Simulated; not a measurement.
# Pt3La3In3, PBE: a self-consistent calculation at fixed positions

Program: an electronic-structure code (development build), plane waves with its own PAW datasets. The cell is a known structure type with other elements put in, then strained and with its atoms displaced. It was generated, and needn't be a real material.

## Input

Lengths are in Å, energies in eV and positions fractional. Keys for the starting density, mixing and convergence are left out.

```yaml
crystal:
  lattice:
    - [7.593881, 0.031033, -0.008332]
    - [-3.770065, 6.517979, 0.041376]
    - [-0.004172, 0.021515, 3.819399]
  atoms:
    - { symbol: Pt, position: [0.342348, 0.672831, 0.994452] }
    - { symbol: Pt, position: [0.661343, 0.366692, 0.955178] }
    - { symbol: La, position: [0.618094, 0.019752, 0.519371] }
    - { symbol: La, position: [0.438787, 0.426867, 0.482082] }
    - { symbol: La, position: [0.96881, 0.544764, 0.478202] }
    - { symbol: Pt, position: [0.006172, 0.999899, 0.474542] }
    - { symbol: In, position: [0.250297, 0.000907, 0.018013] }
    - { symbol: In, position: [0.786794, 0.746356, 0.998054] }
    - { symbol: In, position: [0.018973, 0.274484, 0.000592] }
kpoints:
  mp_grid: { grid: [3, 3, 5], shift: [0.5, 0.0, 0.0] }
magnetization:
  spin_polarized: false
scf:
  occupations: { method: fermi_dirac }
  lower_state_search: "off"
hamiltonian:
  pseudopotentials: { kind: paw }
  xc: pbe
basis:
  ecutwfc: 420
```

## Result

- Free energy: -73118.3588 eV per cell, -8124.2621 eV per atom (its zero depends on the PAW datasets)
- Energy extrapolated to zero smearing: -73118.2703 eV per cell
- Valence electrons: 126
- k-points at the start of the run: 23
- Spin: not polarised

Electrons near each atom are the smooth valence density's integral over a sphere (radii in Å: Pt 1.40, La 1.40, In 1.40). The spheres may overlap, only waves up to 11 Å⁻¹ are summed, and the values aren't ionic charges.

| Atom | Electrons |
|---|---|
| Pt 1 | 17.05 |
| Pt 2 | 17.39 |
| La 3 | 8.34 |
| La 4 | 8.49 |
| La 5 | 8.51 |
| Pt 6 | 17.23 |
| In 7 | 11.69 |
| In 8 | 11.88 |
| In 9 | 11.77 |

Long-wave Fourier components of the smooth valence density, as its integral over the cell times exp(-iG·r), in electrons:

| h k l | d, Å | Re | Im |
|---|---|---|---|
| 1 0 0 | 6.589 | 6.73 | 2.19 |
| 1 -1 0 | 6.542 | 8.39 | -4.47 |
| 0 1 0 | 6.533 | -0.32 | -0.11 |
| 0 0 1 | 3.819 | 23.0 | 0.34 |
| 2 -1 0 | 3.797 | 25.8 | 7.84 |
| 1 1 0 | 3.792 | 22.0 | -10.9 |
| 1 -2 0 | 3.765 | 20.7 | -4.55 |
| 0 1 1 | 3.313 | -12.2 | -0.15 |
| 1 0 1 | 3.310 | -15.1 | -7.66 |
| 1 -1 -1 | 3.309 | -10.9 | 1.04 |
| 1 0 -1 | 3.299 | -7.04 | 1.24 |
| 2 0 0 | 3.295 | 2.43 | 1.54 |
| 1 -1 1 | 3.287 | -8.46 | -5.63 |
| 0 1 -1 | 3.281 | -16.0 | 6.96 |

This state isn't known to be the ground state.
